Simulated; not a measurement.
# Rb3Cs, r2SCAN: a self-consistent calculation at fixed positions

Program: an electronic-structure code (development build), plane waves with its own PAW datasets. The cell is a crystal's, with a point defect. It was generated, and needn't be a real material.

## Input

Lengths are in Å, energies in eV and positions fractional. Keys for the starting density, mixing and convergence are left out.

```yaml
crystal:
  lattice:
    - [-2.883783, 8.651879, 2.901732]
    - [2.89399, 2.896182, 8.678737]
    - [2.878885, 2.8754, -2.88095]
  atoms:
    - { symbol: Rb, position: [0.963582, 0.003021, 0.880446] }
    - { symbol: Rb, position: [0.505941, 0.486623, 0.016826] }
    - { symbol: Cs, position: [0.517137, 0.981889, 0.407882] }
    - { symbol: Rb, position: [0.007655, 0.511405, 0.454392] }
kpoints:
  mp_grid: { grid: [3, 3, 4], shift: [0.5, 0.5, 0.5] }
magnetization:
  spin_polarized: false
scf:
  occupations: { method: fermi_dirac }
  lower_state_search: "off"
hamiltonian:
  pseudopotentials: { kind: paw }
  xc: r2scan
basis:
  ecutwfc: 500
```

## Result

- Free energy: -15519.8993 eV per cell, -3879.9748 eV per atom (its zero depends on the PAW datasets)
- Energy extrapolated to zero smearing: -15519.8393 eV per cell
- Valence electrons: 36
- k-points at the start of the run: 18
- Spin: not polarised

Electrons near each atom are the smooth valence density's integral over a sphere (radii in Å: Rb 1.40, Cs 1.40). The spheres may overlap, only waves up to 11 Å⁻¹ are summed, and the values aren't ionic charges.

| Atom | Electrons |
|---|---|
| Rb 1 | 7.44 |
| Rb 2 | 7.44 |
| Cs 3 | 6.66 |
| Rb 4 | 7.44 |

Long-wave Fourier components of the smooth valence density, as its integral over the cell times exp(-iG·r), in electrons:

| h k l | d, Å | Re | Im |
|---|---|---|---|
| 1 1 0 | 8.177 | 0.26 | 2.89 |
| 0 1 0 | 8.176 | -0.39 | 0.60 |
| 1 0 0 | 8.157 | 0.22 | 2.50 |
| 1 2 0 | 4.724 | 0.61 | -1.44 |
| 2 1 0 | 4.714 | -1.27 | 3.02 |
| 1 -1 0 | 4.713 | 0.64 | 1.79 |
| 0 1 -1 | 4.705 | -0.68 | -5.15 |
| 0 0 1 | 4.702 | 0.19 | -1.13 |
| 1 0 1 | 4.700 | -3.81 | 6.93 |
| 2 2 0 | 4.089 | 20.8 | 1.54 |
| 0 2 0 | 4.088 | 21.2 | 0.99 |
| 2 0 0 | 4.079 | 20.7 | 0.51 |
| 1 1 -1 | 4.077 | 19.4 | -6.78 |
| 1 1 1 | 4.075 | 18.2 | 7.78 |

This state isn't known to be the ground state.
